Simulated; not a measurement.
# AuKSn, a composed functional: a self-consistent calculation at fixed positions

Program: an electronic-structure code (development build), plane waves with its own PAW datasets. The cell is a known structure type with other elements put in, at an estimated volume, with no exact symmetry. It was generated, and needn't be a real material.

## Input

Lengths are in Å, energies in eV and positions fractional. Keys for the starting density, mixing and convergence are left out.

```yaml
crystal:
  lattice:
    - [-0.03702121, 3.51909492, 3.49390007]
    - [3.51070745, -0.05139279, 3.50827166]
    - [3.62001718, 3.64277522, -0.16070151]
  atoms:
    - { symbol: Au, position: [0.230648, 0.251684, 0.328397] }
    - { symbol: K, position: [0.497507, 0.505494, 0.501869] }
    - { symbol: Sn, position: [0.038522, 0.040294, 0.971249] }
kpoints:
  mp_grid: { grid: [5, 4, 4], shift: [0.0, 0.0, 0.0] }
magnetization:
  spin_polarized: false
scf:
  occupations: { method: fermi_dirac }
  lower_state_search: "off"
hamiltonian:
  pseudopotentials: { kind: paw }
  xc:
    exchange: { pbe: { weight: 1.0, kappa: 0.678, mu: 0.2314 } }
    correlation: lda
basis:
  ecutwfc: 420
```

## Result

- Free energy: -20903.4299 eV per cell, -6967.8100 eV per atom (its zero depends on the PAW datasets)
- Energy extrapolated to zero smearing: -20903.3971 eV per cell
- Valence electrons: 42
- k-points at the start of the run: 42
- Spin: not polarised

Electrons near each atom are the smooth valence density's integral over a sphere (radii in Å: Au 1.40, K 1.40, Sn 1.40). The spheres may overlap, only waves up to 11 Å⁻¹ are summed, and the values aren't ionic charges.

| Atom | Electrons |
|---|---|
| Au 1 | 17.84 |
| K 2 | 7.96 |
| Sn 3 | 12.14 |

Long-wave Fourier components of the smooth valence density, as its integral over the cell times exp(-iG·r), in electrons:

| h k l | d, Å | Re | Im |
|---|---|---|---|
| 0 0 1 | 4.297 | -3.35 | -11.2 |
| 0 1 0 | 4.127 | 3.36 | -17.0 |
| 1 0 0 | 4.106 | 5.29 | -17.0 |
| 1 1 1 | 4.048 | 8.71 | 10.5 |
| 1 0 1 | 3.603 | 2.59 | 4.34 |
| 0 1 1 | 3.581 | 3.32 | 5.54 |
| 1 1 0 | 3.576 | 0.63 | -6.03 |
| 0 1 -1 | 2.601 | 19.8 | 1.67 |
| 1 0 -1 | 2.583 | 19.0 | 3.08 |
| 1 1 2 | 2.564 | 17.6 | -8.83 |
| 1 -1 0 | 2.517 | 20.8 | 1.58 |
| 1 2 1 | 2.481 | 18.7 | -7.61 |
| 2 1 1 | 2.479 | 19.2 | -6.12 |
| 1 0 2 | 2.219 | 8.68 | 6.08 |

This state isn't known to be the ground state.
